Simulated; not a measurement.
# Pd4Pb2La4, PBE: a self-consistent calculation at fixed positions

Program: an electronic-structure code (development build), plane waves with its own PAW datasets. The cell is disordered. It was generated, and needn't be a real material.

## Input

Lengths are in Å, energies in eV and positions fractional. Keys for the starting density, mixing and convergence are left out.

```yaml
crystal:
  lattice:
    - [6.477817, 0.334741, 0.225074]
    - [-1.271973, 5.706304, 0.76344]
    - [-0.014654, -0.711782, 6.993418]
  atoms:
    - { symbol: Pd, position: [0.413503, 0.984086, 0.551697] }
    - { symbol: Pd, position: [0.178655, 0.735782, 0.821117] }
    - { symbol: Pd, position: [0.628467, 0.310737, 0.326167] }
    - { symbol: Pd, position: [0.761498, 0.910462, 0.373815] }
    - { symbol: Pb, position: [0.83654, 0.702887, 0.050066] }
    - { symbol: Pb, position: [0.219438, 0.148652, 0.258144] }
    - { symbol: La, position: [0.054306, 0.560764, 0.432233] }
    - { symbol: La, position: [0.074148, 0.216672, 0.849324] }
    - { symbol: La, position: [0.589054, 0.563817, 0.692068] }
    - { symbol: La, position: [0.550749, 0.059381, 0.958647] }
kpoints:
  mp_grid: { grid: [3, 3, 3], shift: [0.0, 0.0, 0.5] }
magnetization:
  spin_polarized: false
scf:
  occupations: { method: fermi_dirac }
  lower_state_search: "off"
hamiltonian:
  pseudopotentials: { kind: paw }
  xc: pbe
basis:
  ecutwfc: 420
```

## Result

- Free energy: -76707.2951 eV per cell, -7670.7295 eV per atom (its zero depends on the PAW datasets)
- Energy extrapolated to zero smearing: -76707.1612 eV per cell
- Valence electrons: 144
- k-points at the start of the run: 14
- Spin: not polarised

Electrons near each atom are the smooth valence density's integral over a sphere (radii in Å: Pd 1.40, Pb 1.40, La 1.40). The spheres may overlap, only waves up to 11 Å⁻¹ are summed, and the values aren't ionic charges.

| Atom | Electrons |
|---|---|
| Pd 1 | 17.37 |
| Pd 2 | 17.38 |
| Pd 3 | 17.32 |
| Pd 4 | 17.27 |
| Pb 5 | 12.26 |
| Pb 6 | 12.24 |
| La 7 | 8.27 |
| La 8 | 8.29 |
| La 9 | 8.30 |
| La 10 | 8.35 |

Long-wave Fourier components of the smooth valence density, as its integral over the cell times exp(-iG·r), in electrons:

| h k l | d, Å | Re | Im |
|---|---|---|---|
| 0 0 1 | 7.022 | -14.2 | -8.26 |
| 1 0 0 | 6.402 | -8.18 | 3.93 |
| 0 1 0 | 5.815 | 19.8 | 8.33 |
| 1 0 1 | 4.810 | 42.6 | -2.27 |
| 1 -1 0 | 4.700 | -10.9 | -22.0 |
| 1 0 -1 | 4.656 | -7.44 | -5.39 |
| 0 1 1 | 4.561 | -30.3 | -0.02 |
| 0 1 -1 | 4.402 | 11.5 | 12.2 |
| 1 1 0 | 3.995 | -15.7 | 8.65 |
| 1 -1 -1 | 3.915 | 14.5 | 15.7 |
| 1 -1 1 | 3.897 | 2.44 | -19.9 |
| 1 1 1 | 3.542 | 15.2 | 12.2 |
| 0 0 2 | 3.511 | -4.73 | 29.4 |
| 1 1 -1 | 3.407 | -7.62 | -9.80 |

This state isn't known to be the ground state.
